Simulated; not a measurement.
# Os2H2, PBE: a self-consistent calculation at fixed positions

Program: an electronic-structure code (development build), plane waves with its own PAW datasets. The cell is a known structure type with other elements put in, at an estimated volume. It was generated, and needn't be a real material.

## Input

Lengths are in Å, energies in eV and positions fractional. Keys for the starting density, mixing and convergence are left out.

```yaml
crystal:
  lattice:
    - [3.109035, 0.0, 0.0]
    - [-1.554517, 2.692506, 0.0]
    - [0.0, 0.0, 5.097539]
  atoms:
    - { symbol: Os, position: [0.33333, 0.66667, 0.0] }
    - { symbol: Os, position: [0.66666, 0.33333, 0.5] }
    - { symbol: H, position: [0.33333, 0.66667, 0.385] }
    - { symbol: H, position: [0.66666, 0.33333, 0.885] }
kpoints:
  mp_grid: { grid: [7, 7, 4], shift: [0.0, 0.0, 0.0] }
magnetization:
  spin_polarized: false
scf:
  occupations: { method: fermi_dirac }
  lower_state_search: "off"
hamiltonian:
  pseudopotentials: { kind: paw }
  xc: pbe
basis:
  ecutwfc: 420
```

## Result

- Free energy: -22797.4516 eV per cell, -5699.3629 eV per atom (its zero depends on the PAW datasets)
- Energy extrapolated to zero smearing: -22797.4023 eV per cell
- Valence electrons: 34
- k-points at the start of the run: 24
- Spin: not polarised

Electrons near each atom are the smooth valence density's integral over a sphere (radii in Å: Os 1.40, H 0.66). The spheres may overlap, only waves up to 11 Å⁻¹ are summed, and the values aren't ionic charges.

| Atom | Electrons |
|---|---|
| Os 1 | 14.56 |
| Os 2 | 14.56 |
| H 3 | 0.73 |
| H 4 | 0.73 |

Long-wave Fourier components of the smooth valence density, as its integral over the cell times exp(-iG·r), in electrons:

| h k l | d, Å | Re | Im |
|---|---|---|---|
| 0 1 0 | 2.692 | -8.51 | 0.00 |
| 1 0 0 | 2.692 | -8.51 | 0.00 |
| 1 -1 0 | 2.692 | -8.51 | 0.00 |
| 0 0 2 | 2.549 | 15.0 | 1.05 |
| 0 1 1 | 2.381 | 0.56 | 11.1 |
| 0 1 -1 | 2.381 | -0.56 | 11.1 |
| 1 0 1 | 2.381 | -0.56 | -11.1 |
| 1 0 -1 | 2.381 | 0.56 | -11.1 |
| 1 -1 1 | 2.381 | 0.56 | 11.1 |
| 1 -1 -1 | 2.381 | -0.56 | 11.1 |
| 0 1 2 | 1.851 | -4.45 | -0.34 |
| 0 1 -2 | 1.851 | -4.45 | 0.34 |
| 1 0 2 | 1.851 | -4.45 | -0.34 |
| 1 0 -2 | 1.851 | -4.45 | 0.34 |

This state isn't known to be the ground state.
